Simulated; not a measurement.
# Cu2O4Ag2, r2SCAN: a self-consistent calculation at fixed positions

Program: an electronic-structure code (development build), plane waves with its own PAW datasets. The cell matches entry 3000419 of the Crystallography Open Database, at 1.003 times its volume per atom. It carries a charge of +1 e.

## Input

Lengths are in Å, energies in eV and positions fractional. Keys for the starting density, mixing and convergence are left out.

```yaml
crystal:
  lattice:
    - [3.04222826, 0.0, 0.0]
    - [-1.52111413, 2.63464575, 0.0]
    - [0.0, 0.0, 12.40816691]
  atoms:
    - { symbol: Cu, position: [0.0, 0.0, 0.0] }
    - { symbol: Cu, position: [0.0, 0.0, 0.5] }
    - { symbol: O, position: [0.33333, 0.66667, 0.08333] }
    - { symbol: O, position: [0.66667, 0.33333, 0.58333] }
    - { symbol: O, position: [0.33333, 0.66667, 0.41667] }
    - { symbol: O, position: [0.66667, 0.33333, 0.91667] }
    - { symbol: Ag, position: [0.33333, 0.66667, 0.25] }
    - { symbol: Ag, position: [0.66667, 0.33333, 0.75] }
kpoints:
  mp_grid: { grid: [7, 7, 2], shift: [0.0, 0.0, 0.0] }
magnetization:
  spin_polarized: true
scf:
  occupations: { method: fermi_dirac, width: 0.0184 }
hamiltonian:
  pseudopotentials: { kind: paw }
  xc: r2scan
total_charge: 1
basis:
  ecutwfc: 500
```

## Result

- Free energy: -30748.3730 eV per cell, -3843.5466 eV per atom (its zero depends on the PAW datasets)
- Energy extrapolated to zero smearing: -30748.3708 eV per cell
- Valence electrons: 99
- k-points at the start of the run: 16
- Spin: collinear
- Total spin moment of the cell: about 3.0 μB

Electrons near each atom are the smooth valence density's integral over a sphere (radii in Å: Cu 1.40, O 0.95, Ag 1.40). The spheres may overlap, only waves up to 11 Å⁻¹ are summed, and the values aren't ionic charges. The spin moments are the program's own, from other spheres that don't overlap.

| Atom | Electrons | Spin moment, μB |
|---|---|---|
| Cu 1 | 18.76 | 0.89 |
| Cu 2 | 18.76 | 0.89 |
| O 3 | 5.57 | 0.34 |
| O 4 | 5.57 | 0.34 |
| O 5 | 5.57 | 0.34 |
| O 6 | 5.57 | 0.34 |
| Ag 7 | 17.95 | -0.07 |
| Ag 8 | 17.95 | -0.07 |

Long-wave Fourier components of the smooth valence density, as the integral over the cell of the density times exp(-iG·r), in electrons:

| h k l | d, Å | Re | Im |
|---|---|---|---|
| 0 0 2 | 6.204 | 12.3 | 0.00 |
| 0 0 4 | 3.102 | 45.8 | 0.00 |
| 0 1 0 | 2.635 | 7.60 | 0.00 |
| 1 0 0 | 2.635 | 7.60 | 0.00 |
| 1 -1 0 | 2.635 | 7.60 | 0.00 |
| 0 1 1 | 2.577 | 26.0 | 0.00 |
| 0 1 -1 | 2.577 | -26.0 | 0.00 |
| 1 0 1 | 2.577 | -26.0 | 0.00 |
| 1 0 -1 | 2.577 | 26.0 | 0.00 |
| 1 -1 1 | 2.577 | 26.0 | 0.00 |
| 1 -1 -1 | 2.577 | -26.0 | 0.00 |
| 0 1 2 | 2.425 | 32.5 | 0.00 |
| 0 1 -2 | 2.425 | 32.5 | 0.00 |
| 1 0 2 | 2.425 | 32.5 | 0.00 |

This state isn't known to be the ground state.
